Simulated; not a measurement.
# Ca4H8Mg6Pt2, r2SCAN: a self-consistent calculation at fixed positions

Program: an electronic-structure code (development build), plane waves with its own PAW datasets. The cell is a stack of two films. It was generated, and needn't be a real material.

## Input

Lengths are in Å, energies in eV and positions fractional. Keys for the starting density, mixing and convergence are left out.

```yaml
crystal:
  lattice:
    - [4.024895, -0.028712, -0.000378]
    - [-0.061066, 8.581086, -0.03018]
    - [-0.000841, -0.031543, 9.046004]
  atoms:
    - { symbol: Ca, position: [0.823602, 0.778751, 0.386898] }
    - { symbol: Ca, position: [0.294618, 0.055068, 0.156555] }
    - { symbol: Ca, position: [0.809531, 0.401714, 0.291748] }
    - { symbol: Ca, position: [0.307837, 0.673415, 0.061657] }
    - { symbol: H, position: [0.813988, 0.11101, 0.03788] }
    - { symbol: H, position: [0.314291, 0.919646, 0.366114] }
    - { symbol: H, position: [0.802997, 0.525442, 0.093815] }
    - { symbol: H, position: [0.328303, 0.345409, 0.411594] }
    - { symbol: H, position: [0.814236, 0.833555, 0.158591] }
    - { symbol: H, position: [0.310004, 0.315479, 0.129643] }
    - { symbol: H, position: [0.816081, 0.133847, 0.324542] }
    - { symbol: H, position: [0.312045, 0.616499, 0.298595] }
    - { symbol: Mg, position: [0.963281, 0.609395, 0.583737] }
    - { symbol: Mg, position: [0.94613, 0.117202, 0.57047] }
    - { symbol: Pt, position: [0.441893, 0.606763, 0.727598] }
    - { symbol: Pt, position: [0.936557, 0.109458, 0.878838] }
    - { symbol: Mg, position: [0.445928, 0.946364, 0.727675] }
    - { symbol: Mg, position: [0.937059, 0.43448, 0.884739] }
    - { symbol: Mg, position: [0.446806, 0.26866, 0.732733] }
    - { symbol: Mg, position: [0.915765, 0.77575, 0.881898] }
kpoints:
  mp_grid: { grid: [5, 2, 2], shift: [0.0, 0.0, 0.5] }
magnetization:
  spin_polarized: false
scf:
  occupations: { method: fermi_dirac }
  lower_state_search: "off"
hamiltonian:
  pseudopotentials: { kind: paw }
  xc: r2scan
basis:
  ecutwfc: 500
```

## Result

- Free energy: -44048.9204 eV per cell, -2202.4460 eV per atom (its zero depends on the PAW datasets)
- Energy extrapolated to zero smearing: -44048.8286 eV per cell
- Valence electrons: 144
- k-points at the start of the run: 10
- Spin: not polarised

Electrons near each atom are the smooth valence density's integral over a sphere (radii in Å: Ca 1.40, H 0.66, Mg 1.40, Pt 1.40). The spheres may overlap, only waves up to 11 Å⁻¹ are summed, and the values aren't ionic charges.

| Atom | Electrons |
|---|---|
| Ca 1 | 8.53 |
| Ca 2 | 8.42 |
| Ca 3 | 8.44 |
| Ca 4 | 8.56 |
| H 5 | 0.80 |
| H 6 | 0.65 |
| H 7 | 0.68 |
| H 8 | 0.61 |
| H 9 | 0.64 |
| H 10 | 0.62 |
| H 11 | 0.63 |
| H 12 | 0.63 |
| Mg 13 | 9.43 |
| Mg 14 | 8.88 |
| Pt 15 | 17.11 |
| Pt 16 | 17.22 |
| Mg 17 | 9.04 |
| Mg 18 | 8.99 |
| Mg 19 | 9.06 |
| Mg 20 | 9.12 |

Long-wave Fourier components of the smooth valence density, as its integral over the cell times exp(-iG·r), in electrons:

| h k l | d, Å | Re | Im |
|---|---|---|---|
| 0 0 1 | 9.046 | 9.87 | 37.7 |
| 0 1 0 | 8.580 | -1.20 | 6.39 |
| 0 1 -1 | 6.247 | 5.60 | -2.59 |
| 0 1 1 | 6.204 | 5.79 | -4.83 |
| 0 0 2 | 4.523 | -21.5 | 8.32 |
| 0 2 0 | 4.290 | 1.71 | -29.0 |
| 1 0 0 | 4.025 | 15.1 | 5.97 |
| 0 1 -2 | 4.013 | 1.30 | 2.72 |
| 0 1 2 | 3.990 | 7.55 | 6.67 |
| 0 2 -1 | 3.887 | -17.6 | -2.43 |
| 0 2 1 | 3.866 | 20.6 | 1.88 |
| 1 0 -1 | 3.677 | 3.19 | -2.85 |
| 1 0 1 | 3.677 | 5.77 | -10.3 |
| 1 -1 0 | 3.664 | 2.20 | 4.48 |

This state isn't known to be the ground state.
